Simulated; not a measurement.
# O6Ba2B2Ca, PBEsol: a self-consistent calculation at fixed positions

Program: an electronic-structure code (development build), plane waves with its own PAW datasets. The cell matches entry 1510656 of the Crystallography Open Database, at 0.981 times its volume per atom.

## Input

Lengths are in Å, energies in eV and positions fractional. Keys for the starting density, mixing and convergence are left out.

```yaml
crystal:
  lattice:
    - [0.0, 5.397381, 0.0]
    - [4.787294, -2.698691, 0.0]
    - [-1.55291, 2.698691, -5.744793]
  atoms:
    - { symbol: O, position: [0.278, 0.378, 0.822] }
    - { symbol: O, position: [0.722, 0.622, 0.178] }
    - { symbol: Ba, position: [0.21117, 0.73919, 0.31685] }
    - { symbol: Ba, position: [0.78883, 0.26081, 0.68315] }
    - { symbol: O, position: [0.297, 0.7617, 0.7257] }
    - { symbol: O, position: [0.261, 0.2383, 0.2743] }
    - { symbol: O, position: [0.703, 0.2383, 0.2743] }
    - { symbol: O, position: [0.739, 0.7617, 0.7257] }
    - { symbol: B, position: [0.437, 0.626, 0.752] }
    - { symbol: B, position: [0.563, 0.374, 0.248] }
    - { symbol: Ca, position: [0.0, 0.0, 0.0] }
kpoints:
  mp_grid: { grid: [4, 4, 3], shift: [0.0, 0.5, 0.0] }
magnetization:
  spin_polarized: false
scf:
  occupations: { method: fermi_dirac }
  lower_state_search: "off"
hamiltonian:
  pseudopotentials: { kind: paw }
  xc: pbesol
basis:
  ecutwfc: 420
```

## Result

- Free energy: -17206.2053 eV per cell, -1564.2005 eV per atom (its zero depends on the PAW datasets)
- Energy extrapolated to zero smearing: -17206.2053 eV per cell
- Valence electrons: 72
- k-points at the start of the run: 24
- Spin: not polarised

Electrons near each atom are the smooth valence density's integral over a sphere (radii in Å: O 0.95, Ba 1.40, B 1.15, Ca 1.40). The spheres may overlap, only waves up to 11 Å⁻¹ are summed, and the values aren't ionic charges.

| Atom | Electrons |
|---|---|
| O 1 | 5.85 |
| O 2 | 5.85 |
| Ba 3 | 7.40 |
| Ba 4 | 7.40 |
| O 5 | 5.85 |
| O 6 | 5.85 |
| O 7 | 5.85 |
| O 8 | 5.85 |
| B 9 | 5.40 |
| B 10 | 5.40 |
| Ca 11 | 8.73 |

Long-wave Fourier components of the smooth valence density, as its integral over the cell times exp(-iG·r), in electrons:

| h k l | d, Å | Re | Im |
|---|---|---|---|
| 0 0 1 | 5.745 | 3.92 | 0.00 |
| 0 1 0 | 4.621 | -2.36 | 0.00 |
| 1 0 0 | 4.532 | 1.03 | 0.00 |
| 1 -1 1 | 4.532 | 1.03 | 0.00 |
| 0 1 -1 | 4.172 | 10.6 | 0.00 |
| 1 0 1 | 4.134 | 6.38 | 0.00 |
| 1 -1 0 | 4.134 | 6.38 | 0.00 |
| 0 1 1 | 3.214 | -4.65 | 0.00 |
| 1 0 -1 | 3.171 | 2.80 | 0.00 |
| 1 -1 2 | 3.171 | 2.80 | 0.00 |
| 0 0 2 | 2.872 | -23.5 | 0.00 |
| 0 1 -2 | 2.787 | 4.23 | 0.00 |
| 1 0 2 | 2.785 | 21.4 | 0.00 |
| 1 -1 -1 | 2.785 | 21.4 | 0.00 |

This state isn't known to be the ground state.
